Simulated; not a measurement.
# Pb4Cl8, a composed functional: a self-consistent calculation at fixed positions

Program: an electronic-structure code (development build), plane waves with its own PAW datasets. The cell is a known structure type with other elements put in, at an estimated volume, with no exact symmetry. It was generated, and needn't be a real material.

## Input

Lengths are in Å, energies in eV and positions fractional. Keys for the starting density, mixing and convergence are left out.

```yaml
crystal:
  lattice:
    - [7.3464019, 0.11060701, 0.20165202]
    - [0.06696572, 4.58534356, -0.02040053]
    - [0.23957201, -0.04003124, 9.80407447]
  atoms:
    - { symbol: Pb, position: [0.253745, 0.244334, 0.110784] }
    - { symbol: Pb, position: [0.246831, 0.749843, 0.604862] }
    - { symbol: Pb, position: [0.749739, 0.260562, 0.395336] }
    - { symbol: Pb, position: [0.748518, 0.753771, 0.891172] }
    - { symbol: Cl, position: [0.860503, 0.256517, 0.058691] }
    - { symbol: Cl, position: [0.639042, 0.74963, 0.562485] }
    - { symbol: Cl, position: [0.359648, 0.249904, 0.432075] }
    - { symbol: Cl, position: [0.140085, 0.735318, 0.936172] }
    - { symbol: Cl, position: [0.460842, 0.250297, 0.846027] }
    - { symbol: Cl, position: [0.032945, 0.74619, 0.343714] }
    - { symbol: Cl, position: [0.960187, 0.25995, 0.661274] }
    - { symbol: Cl, position: [0.53196, 0.745681, 0.145929] }
kpoints:
  mp_grid: { grid: [3, 4, 2], shift: [0.5, 0.0, 0.0] }
magnetization:
  spin_polarized: false
scf:
  occupations: { method: gaussian, width: 0.267 }
  lower_state_search: "off"
hamiltonian:
  pseudopotentials: { kind: paw }
  xc:
    exchange: { pbe: { weight: 1.0, kappa: 1.209, mu: 0.2799 } }
    correlation: lda
basis:
  ecutwfc: 420
```

## Result

- Free energy: -57404.8563 eV per cell, -4783.7380 eV per atom (its zero depends on the PAW datasets)
- Energy extrapolated to zero smearing: -57404.8563 eV per cell
- Valence electrons: 112
- k-points at the start of the run: 14
- Spin: not polarised

Electrons near each atom are the smooth valence density's integral over a sphere (radii in Å: Pb 1.40, Cl 1.28). The spheres may overlap, only waves up to 11 Å⁻¹ are summed, and the values aren't ionic charges.

| Atom | Electrons |
|---|---|
| Pb 1 | 11.72 |
| Pb 2 | 11.71 |
| Pb 3 | 11.73 |
| Pb 4 | 11.72 |
| Cl 5 | 6.27 |
| Cl 6 | 6.28 |
| Cl 7 | 6.28 |
| Cl 8 | 6.27 |
| Cl 9 | 6.24 |
| Cl 10 | 6.24 |
| Cl 11 | 6.24 |
| Cl 12 | 6.25 |

Long-wave Fourier components of the smooth valence density, as its integral over the cell times exp(-iG·r), in electrons:

| h k l | d, Å | Re | Im |
|---|---|---|---|
| 0 0 1 | 9.793 | 0.28 | 0.20 |
| 1 0 0 | 7.337 | -0.16 | -0.05 |
| 1 0 1 | 6.024 | -0.48 | 0.27 |
| 1 0 -1 | 5.731 | 1.30 | -0.49 |
| 0 0 2 | 4.897 | 16.7 | 0.46 |
| 0 1 0 | 4.584 | -1.40 | 0.01 |
| 1 0 2 | 4.175 | -23.1 | 0.92 |
| 0 1 -1 | 4.167 | 15.6 | -0.14 |
| 0 1 1 | 4.136 | -14.6 | 0.12 |
| 1 0 -2 | 3.978 | 20.9 | 0.30 |
| 1 1 0 | 3.941 | -0.65 | -0.32 |
| 1 -1 0 | 3.836 | -0.70 | -0.88 |
| 1 1 1 | 3.681 | -17.4 | 0.18 |
| 2 0 0 | 3.668 | -22.3 | 0.58 |

This state isn't known to be the ground state.
